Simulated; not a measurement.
# Ba3Zn2As4, r2SCAN: a self-consistent calculation at fixed positions

Program: an electronic-structure code (development build), plane waves with its own PAW datasets. The cell is strained, with displaced atoms. It was generated, and needn't be a real material.

## Input

Lengths are in Å, energies in eV and positions fractional. Keys for the starting density, mixing and convergence are left out.

```yaml
crystal:
  lattice:
    - [0.001436, 4.60945, -0.002731]
    - [8.61317, -2.302024, -0.123361]
    - [2.990477, 0.004942, -6.686913]
  atoms:
    - { symbol: Ba, position: [0.151279, 0.294019, 0.417227] }
    - { symbol: Ba, position: [0.846621, 0.686109, 0.590616] }
    - { symbol: Ba, position: [0.029001, 0.98561, 0.003113] }
    - { symbol: Zn, position: [0.320594, 0.686139, 0.943824] }
    - { symbol: Zn, position: [0.675426, 0.355476, 0.008618] }
    - { symbol: As, position: [0.189123, 0.405563, 0.861507] }
    - { symbol: As, position: [0.794145, 0.584775, 0.160243] }
    - { symbol: As, position: [0.4912, 0.984342, 0.664225] }
    - { symbol: As, position: [0.503038, 0.014394, 0.307689] }
kpoints:
  mp_grid: { grid: [4, 3, 3], shift: [0.0, 0.0, 0.0] }
magnetization:
  spin_polarized: false
scf:
  occupations: { method: fermi_dirac }
  lower_state_search: "off"
hamiltonian:
  pseudopotentials: { kind: paw }
  xc: r2scan
basis:
  ecutwfc: 500
```

## Result

- Free energy: -44011.9142 eV per cell, -4890.2127 eV per atom (its zero depends on the PAW datasets)
- Energy extrapolated to zero smearing: -44011.8991 eV per cell
- Valence electrons: 114
- k-points at the start of the run: 19
- Spin: not polarised

Electrons near each atom are the smooth valence density's integral over a sphere (radii in Å: Ba 1.40, Zn 1.40, As 1.40). The spheres may overlap, only waves up to 11 Å⁻¹ are summed, and the values aren't ionic charges.

| Atom | Electrons |
|---|---|
| Ba 1 | 7.34 |
| Ba 2 | 7.35 |
| Ba 3 | 7.39 |
| Zn 4 | 11.15 |
| Zn 5 | 11.21 |
| As 6 | 14.16 |
| As 7 | 14.10 |
| As 8 | 14.10 |
| As 9 | 14.04 |

Long-wave Fourier components of the smooth valence density, as its integral over the cell times exp(-iG·r), in electrons:

| h k l | d, Å | Re | Im |
|---|---|---|---|
| 0 1 0 | 7.812 | -4.35 | 1.30 |
| 0 0 1 | 6.643 | 20.2 | 1.16 |
| 0 1 1 | 6.622 | -26.3 | -1.09 |
| 1 0 0 | 4.421 | -13.0 | -1.17 |
| 1 -1 0 | 4.421 | -17.5 | -3.71 |
| 0 1 -1 | 4.253 | -23.2 | 1.62 |
| 0 2 1 | 4.237 | -15.6 | 1.34 |
| 0 2 0 | 3.906 | 21.4 | 3.11 |
| 1 0 1 | 3.904 | 24.5 | -0.77 |
| 1 -1 -1 | 3.899 | 21.6 | 0.19 |
| 0 1 2 | 3.663 | 1.13 | -6.26 |
| 1 -1 1 | 3.495 | -14.8 | -3.40 |
| 1 0 -1 | 3.492 | -11.1 | -1.35 |
| 1 1 1 | 3.489 | 18.2 | 1.35 |

This state isn't known to be the ground state.
